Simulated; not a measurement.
# Li, a composed functional: a self-consistent calculation at fixed positions

Program: an electronic-structure code (development build), plane waves with its own PAW datasets. The cell is a known structure type with other elements put in, at an estimated volume. It was generated, and needn't be a real material.

## Input

Lengths are in Å, energies in eV and positions fractional. Keys for the starting density, mixing and convergence are left out.

```yaml
crystal:
  lattice:
    - [0.0, 2.802637, 0.0]
    - [2.802637, 0.0, 0.0]
    - [1.401319, 1.401319, -2.352517]
  atoms:
    - { symbol: Li, position: [0.0, 0.0, 0.0] }
kpoints:
  mp_grid: { grid: [5, 5, 5], shift: [0, 0, 0] }
magnetization:
  spin_polarized: false
scf:
  occupations: { method: cold, width: 0.0398 }
hamiltonian:
  pseudopotentials: { kind: paw }
  xc:
    exchange: pbe
    correlation: pbe
    exx: { coeff: 0.376, omega: 0.259 }
basis:
  ecutwfc: 420
```

## Result

The hybrid ran on the mesh above. Its free energy and density were then corrected to a 7×7×8 mesh, by adding the change that a PBE run showed between the two meshes.

- Free energy: -204.7464 eV per cell, -204.7464 eV per atom (its zero depends on the PAW datasets)
- Valence electrons: 3
- k-points at the start of the run: 18
- Spin: not polarised

Electrons near each atom are the smooth valence density's integral over a sphere (radii in Å: Li 1.40). The spheres may overlap, only waves up to 11 Å⁻¹ are summed, and the values aren't ionic charges.

| Atom | Electrons |
|---|---|
| Li 1 | 2.55 |

Long-wave Fourier components of the smooth valence density, as its integral over the cell times exp(-iG·r), in electrons:

| h k l | d, Å | Re | Im |
|---|---|---|---|
| 0 1 0 | 2.408 | 1.61 | 0.00 |
| 0 1 1 | 2.408 | 1.62 | 0.00 |
| 1 0 0 | 2.408 | 1.61 | 0.00 |
| 1 0 1 | 2.408 | 1.62 | 0.00 |
| 0 0 1 | 2.353 | 1.60 | 0.00 |
| 1 -1 0 | 1.982 | 1.49 | 0.00 |
| 1 1 1 | 1.982 | 1.49 | 0.00 |
| 1 -1 1 | 1.516 | 1.25 | 0.00 |
| 1 1 0 | 1.516 | 1.25 | 0.00 |
| 1 1 2 | 1.516 | 1.25 | 0.00 |
| 1 -1 -1 | 1.516 | 1.25 | 0.00 |
| 0 2 1 | 1.401 | 1.16 | 0.00 |
| 2 0 1 | 1.401 | 1.16 | 0.00 |
| 1 0 2 | 1.369 | 1.14 | 0.00 |

This state isn't known to be the ground state.
